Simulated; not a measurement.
# Cr2H2, r2SCAN: a self-consistent calculation at fixed positions

Program: an electronic-structure code (development build), plane waves with its own PAW datasets. The cell is a known structure type with other elements put in, then strained and with its atoms displaced. It was generated, and needn't be a real material.

## Input

Lengths are in Å, energies in eV and positions fractional. Keys for the starting density, mixing and convergence are left out.

```yaml
crystal:
  lattice:
    - [2.899738, -0.011834, -0.008077]
    - [-1.460117, 2.514468, 0.005485]
    - [-0.012601, 0.002607, 4.521321]
  atoms:
    - { symbol: Cr, position: [0.985162, 0.009894, 0.004142] }
    - { symbol: Cr, position: [0.00742, 0.011206, 0.498099] }
    - { symbol: H, position: [0.333281, 0.680017, 0.250282] }
    - { symbol: H, position: [0.681628, 0.336002, 0.742373] }
kpoints:
  mp_grid: { grid: [7, 7, 4], shift: [0.5, 0.5, 0.0] }
magnetization:
  spin_polarized: false
scf:
  occupations: { method: cold, width: 0.0339 }
  lower_state_search: "off"
hamiltonian:
  pseudopotentials: { kind: paw }
  xc: r2scan
basis:
  ecutwfc: 500
```

## Result

- Free energy: -6794.4768 eV per cell, -1698.6192 eV per atom (its zero depends on the PAW datasets)
- Energy extrapolated to zero smearing: -6794.4766 eV per cell
- Valence electrons: 30
- k-points at the start of the run: 99
- Spin: not polarised

Electrons near each atom are the smooth valence density's integral over a sphere (radii in Å: Cr 1.40, H 0.66). The spheres may overlap, only waves up to 11 Å⁻¹ are summed, and the values aren't ionic charges.

| Atom | Electrons |
|---|---|
| Cr 1 | 13.68 |
| Cr 2 | 13.70 |
| H 3 | 0.68 |
| H 4 | 0.67 |

Long-wave Fourier components of the smooth valence density, as the integral over the cell of the density times exp(-iG·r), in electrons:

| h k l | d, Å | Re | Im |
|---|---|---|---|
| 0 0 1 | 4.521 | -0.04 | -0.46 |
| 1 -1 0 | 2.519 | 15.8 | 1.49 |
| 0 1 0 | 2.509 | 15.9 | -1.07 |
| 1 0 0 | 2.502 | 15.9 | 0.42 |
| 0 0 2 | 2.261 | 13.9 | -0.26 |
| 1 -1 -1 | 2.206 | -0.87 | 1.26 |
| 1 -1 1 | 2.196 | 0.71 | 0.68 |
| 0 1 1 | 2.195 | 0.81 | -0.25 |
| 1 0 -1 | 2.193 | 0.79 | 1.23 |
| 0 1 -1 | 2.192 | -0.78 | 0.41 |
| 1 0 1 | 2.185 | -0.82 | 0.75 |
| 1 -1 -2 | 1.687 | 10.9 | 1.07 |
| 1 0 -2 | 1.681 | 10.8 | 0.36 |
| 0 1 2 | 1.680 | 10.8 | -0.85 |

This state isn't known to be the ground state. Spin polarisation was switched off, and a magnetic state may lie much lower.
